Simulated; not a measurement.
# Pd4Lu4Pb2, PBE: a self-consistent calculation at fixed positions

Program: an electronic-structure code (development build), plane waves with its own PAW datasets. The cell is strained, with displaced atoms. It was generated, and needn't be a real material.

## Input

Lengths are in Å, energies in eV and positions fractional. Keys for the starting density, mixing and convergence are left out.

```yaml
crystal:
  lattice:
    - [7.645612, -0.005801, -0.004487]
    - [-0.005801, 7.704048, -0.0183]
    - [-0.002076, -0.008468, 3.501521]
  atoms:
    - { symbol: Pd, position: [0.343053, 0.871827, 0.007872] }
    - { symbol: Pd, position: [0.141016, 0.370951, 0.031472] }
    - { symbol: Pd, position: [0.612564, 0.117767, 0.98349] }
    - { symbol: Pd, position: [0.868741, 0.649857, 0.995114] }
    - { symbol: Lu, position: [0.17744, 0.662874, 0.481258] }
    - { symbol: Lu, position: [0.337104, 0.149733, 0.493152] }
    - { symbol: Lu, position: [0.843595, 0.336435, 0.458207] }
    - { symbol: Lu, position: [0.680203, 0.844109, 0.504999] }
    - { symbol: Pb, position: [0.009375, 0.998902, 0.016393] }
    - { symbol: Pb, position: [0.486923, 0.495963, 0.009869] }
kpoints:
  mp_grid: { grid: [3, 3, 5], shift: [0.0, 0.5, 0.5] }
magnetization:
  spin_polarized: false
scf:
  occupations: { method: fermi_dirac }
  lower_state_search: "off"
hamiltonian:
  pseudopotentials: { kind: paw }
  xc: pbe
basis:
  ecutwfc: 420
```

## Result

- Free energy: -110641.1047 eV per cell, -11064.1105 eV per atom (its zero depends on the PAW datasets)
- Energy extrapolated to zero smearing: -110641.0345 eV per cell
- Valence electrons: 200
- k-points at the start of the run: 23
- Spin: not polarised

Electrons near each atom are the smooth valence density's integral over a sphere (radii in Å: Pd 1.40, Lu 1.40, Pb 1.40). The spheres may overlap, only waves up to 11 Å⁻¹ are summed, and the values aren't ionic charges.

| Atom | Electrons |
|---|---|
| Pd 1 | 17.55 |
| Pd 2 | 17.47 |
| Pd 3 | 17.48 |
| Pd 4 | 17.44 |
| Lu 5 | 23.02 |
| Lu 6 | 23.04 |
| Lu 7 | 22.86 |
| Lu 8 | 22.97 |
| Pb 9 | 12.20 |
| Pb 10 | 12.14 |

Long-wave Fourier components of the smooth valence density, as its integral over the cell times exp(-iG·r), in electrons:

| h k l | d, Å | Re | Im |
|---|---|---|---|
| 0 1 0 | 7.704 | 5.13 | 2.43 |
| 1 0 0 | 7.646 | 1.16 | -5.87 |
| 1 -1 0 | 5.431 | -27.4 | -1.74 |
| 1 1 0 | 5.423 | -29.5 | 4.08 |
| 0 2 0 | 3.852 | -16.7 | 0.66 |
| 2 0 0 | 3.823 | -29.2 | 4.61 |
| 0 0 1 | 3.502 | -4.68 | -10.2 |
| 1 -2 0 | 3.442 | 14.5 | -9.35 |
| 1 2 0 | 3.438 | -27.1 | 2.43 |
| 2 -1 0 | 3.426 | -17.1 | 8.81 |
| 2 1 0 | 3.422 | 13.9 | -12.5 |
| 0 1 -1 | 3.193 | 3.67 | -4.08 |
| 1 0 -1 | 3.185 | 2.16 | 2.53 |
| 1 0 1 | 3.182 | -3.39 | -8.56 |

This state isn't known to be the ground state.
